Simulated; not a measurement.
# C3B6Eu7, PBE: a self-consistent calculation at fixed positions

Program: an electronic-structure code (development build), plane waves with its own PAW datasets. The cell is a known structure type with other elements put in, then strained and with its atoms displaced. It was generated, and needn't be a real material.

## Input

Lengths are in Å, energies in eV and positions fractional. Keys for the starting density, mixing and convergence are left out.

```yaml
crystal:
  lattice:
    - [3.737567, -0.01105, -0.009414]
    - [1.927243, -19.301688, -0.034702]
    - [0.00974, -0.005866, -3.862753]
  atoms:
    - { symbol: C, position: [0.058584, 0.871354, 0.034046] }
    - { symbol: C, position: [0.940098, 0.12359, 0.992712] }
    - { symbol: B, position: [0.169051, 0.635148, 0.498262] }
    - { symbol: B, position: [0.811738, 0.359177, 0.501938] }
    - { symbol: Eu, position: [0.565439, 0.861246, 0.49063] }
    - { symbol: Eu, position: [0.447791, 0.133222, 0.48475] }
    - { symbol: B, position: [0.771318, 0.473953, 0.49991] }
    - { symbol: B, position: [0.240264, 0.533266, 0.504235] }
    - { symbol: B, position: [0.674409, 0.694041, 0.471157] }
    - { symbol: B, position: [0.352186, 0.304884, 0.501637] }
    - { symbol: Eu, position: [0.999314, 0.996206, 0.987571] }
    - { symbol: Eu, position: [0.692269, 0.584495, 0.988561] }
    - { symbol: Eu, position: [0.246755, 0.424878, 0.02193] }
    - { symbol: Eu, position: [0.120207, 0.736762, 0.01327] }
    - { symbol: Eu, position: [0.873827, 0.258839, 0.99636] }
    - { symbol: C, position: [0.482528, 0.005946, 0.501596] }
kpoints:
  mp_grid: { grid: [5, 1, 5], shift: [0.5, 0.0, 0.0] }
magnetization:
  spin_polarized: false
scf:
  occupations: { method: fermi_dirac }
  lower_state_search: "off"
hamiltonian:
  pseudopotentials: { kind: paw }
  xc: pbe
basis:
  ecutwfc: 420
```

## Result

- Free energy: -63006.6175 eV per cell, -3937.9136 eV per atom (its zero depends on the PAW datasets)
- Energy extrapolated to zero smearing: -63003.9841 eV per cell
- Valence electrons: 149
- k-points at the start of the run: 13
- Spin: not polarised

Electrons near each atom are the smooth valence density's integral over a sphere (radii in Å: C 1.06, B 1.15, Eu 1.40). The spheres may overlap, only waves up to 11 Å⁻¹ are summed, and the values aren't ionic charges.

| Atom | Electrons |
|---|---|
| C 1 | 3.52 |
| C 2 | 3.48 |
| B 3 | 2.60 |
| B 4 | 2.48 |
| Eu 5 | 14.72 |
| Eu 6 | 14.75 |
| B 7 | 2.48 |
| B 8 | 2.56 |
| B 9 | 2.51 |
| B 10 | 2.47 |
| Eu 11 | 14.78 |
| Eu 12 | 14.78 |
| Eu 13 | 14.75 |
| Eu 14 | 14.83 |
| Eu 15 | 14.79 |
| C 16 | 3.45 |

Long-wave Fourier components of the smooth valence density, as its integral over the cell times exp(-iG·r), in electrons:

| h k l | d, Å | Re | Im |
|---|---|---|---|
| 0 1 0 | 19.296 | 4.94 | 1.61 |
| 0 2 0 | 9.648 | 0.89 | -1.88 |
| 0 3 0 | 6.432 | -2.82 | 0.09 |
| 0 4 0 | 4.824 | -1.47 | 0.63 |
| 0 0 1 | 3.863 | 26.7 | -3.18 |
| 0 5 0 | 3.859 | 6.28 | -3.42 |
| 0 1 1 | 3.790 | -16.2 | 0.93 |
| 0 1 -1 | 3.785 | -17.6 | 0.45 |
| 1 1 0 | 3.722 | 0.67 | 0.26 |
| 1 0 0 | 3.718 | 5.23 | 0.47 |
| 1 2 0 | 3.595 | 2.62 | 1.42 |
| 0 2 1 | 3.590 | 2.92 | 1.19 |
| 1 -1 0 | 3.583 | -0.99 | 2.25 |
| 0 2 -1 | 3.582 | -0.75 | -2.00 |

This state isn't known to be the ground state.
